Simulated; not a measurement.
# Cs2GeBr6, r2SCAN +U: a self-consistent calculation at fixed positions

Program: an electronic-structure code (development build), plane waves with its own PAW datasets. The cell is a known structure type with other elements put in, then strained and with its atoms displaced. It was generated, and needn't be a real material.

## Input

Lengths are in Å, energies in eV and positions fractional. Keys for the starting density, mixing and convergence are left out.

```yaml
crystal:
  lattice:
    - [0.106608, 5.206348, 5.044983]
    - [5.345425, 0.078368, 5.073224]
    - [5.368687, 5.25785, 0.055106]
  atoms:
    - { symbol: Cs, position: [0.249326, 0.289191, 0.230712] }
    - { symbol: Cs, position: [0.766976, 0.706984, 0.7138] }
    - { symbol: Ge, position: [0.983934, 0.962968, 0.013002] }
    - { symbol: Br, position: [0.757662, 0.275816, 0.203494] }
    - { symbol: Br, position: [0.233004, 0.764855, 0.25681] }
    - { symbol: Br, position: [0.213955, 0.80509, 0.724285] }
    - { symbol: Br, position: [0.784699, 0.255238, 0.754773] }
    - { symbol: Br, position: [0.195498, 0.298852, 0.744289] }
    - { symbol: Br, position: [0.730209, 0.752672, 0.278283] }
kpoints:
  mp_grid: { grid: [3, 3, 3], shift: [0.5, 0.5, 0.5] }
magnetization:
  spin_polarized: false
scf:
  occupations: { method: fermi_dirac }
  lower_state_search: "off"
hamiltonian:
  pseudopotentials: { kind: paw }
  xc: r2scan
  hubbard:
    projectors: all-electron-ortho-atomic
    sites: [{ species: Br, l: p, u_eff: 7.0 }]
basis:
  ecutwfc: 500
```

## Result

- Free energy: -32431.9716 eV per cell, -3603.5524 eV per atom (its zero depends on the PAW datasets)
- Energy extrapolated to zero smearing: -32431.9713 eV per cell
- Valence electrons: 74
- k-points at the start of the run: 14
- Spin: not polarised

Electrons near each atom are the smooth valence density's integral over a sphere (radii in Å: Cs 1.40, Ge 1.40, Br 1.40). The spheres may overlap, only waves up to 11 Å⁻¹ are summed, and the values aren't ionic charges.

| Atom | Electrons |
|---|---|
| Cs 1 | 6.69 |
| Cs 2 | 6.74 |
| Ge 3 | 12.65 |
| Br 4 | 6.18 |
| Br 5 | 6.13 |
| Br 6 | 6.18 |
| Br 7 | 6.23 |
| Br 8 | 6.22 |
| Br 9 | 6.19 |

Eigenvalues of the Hubbard occupation matrices (for one spin):

- Br 4 4p: 0.83 0.98 0.98
- Br 5 4p: 0.75 0.98 0.98
- Br 6 4p: 0.74 0.98 0.98
- Br 7 4p: 0.76 0.98 0.98
- Br 8 4p: 0.86 0.98 0.98
- Br 9 4p: 0.73 0.97 0.97

Long-wave Fourier components of the smooth valence density, as its integral over the cell times exp(-iG·r), in electrons:

| h k l | d, Å | Re | Im |
|---|---|---|---|
| 1 1 1 | 6.063 | 17.5 | 2.90 |
| 0 0 1 | 5.977 | 10.9 | -0.72 |
| 0 1 0 | 5.946 | 8.16 | 2.36 |
| 1 0 0 | 5.903 | 17.3 | 1.50 |
| 0 1 1 | 5.302 | 10.7 | -3.58 |
| 1 0 1 | 5.192 | 9.73 | 4.65 |
| 1 1 0 | 5.031 | 9.54 | 0.66 |
| 1 1 2 | 3.756 | 10.3 | 2.99 |
| 1 2 1 | 3.679 | 8.46 | 7.11 |
| 1 -1 0 | 3.664 | 10.3 | -1.58 |
| 2 1 1 | 3.622 | 10.6 | 5.21 |
| 1 0 -1 | 3.621 | 10.6 | -1.36 |
| 0 1 -1 | 3.604 | 9.21 | -0.68 |
| 1 2 2 | 3.213 | 5.08 | 2.38 |

This state isn't known to be the ground state.
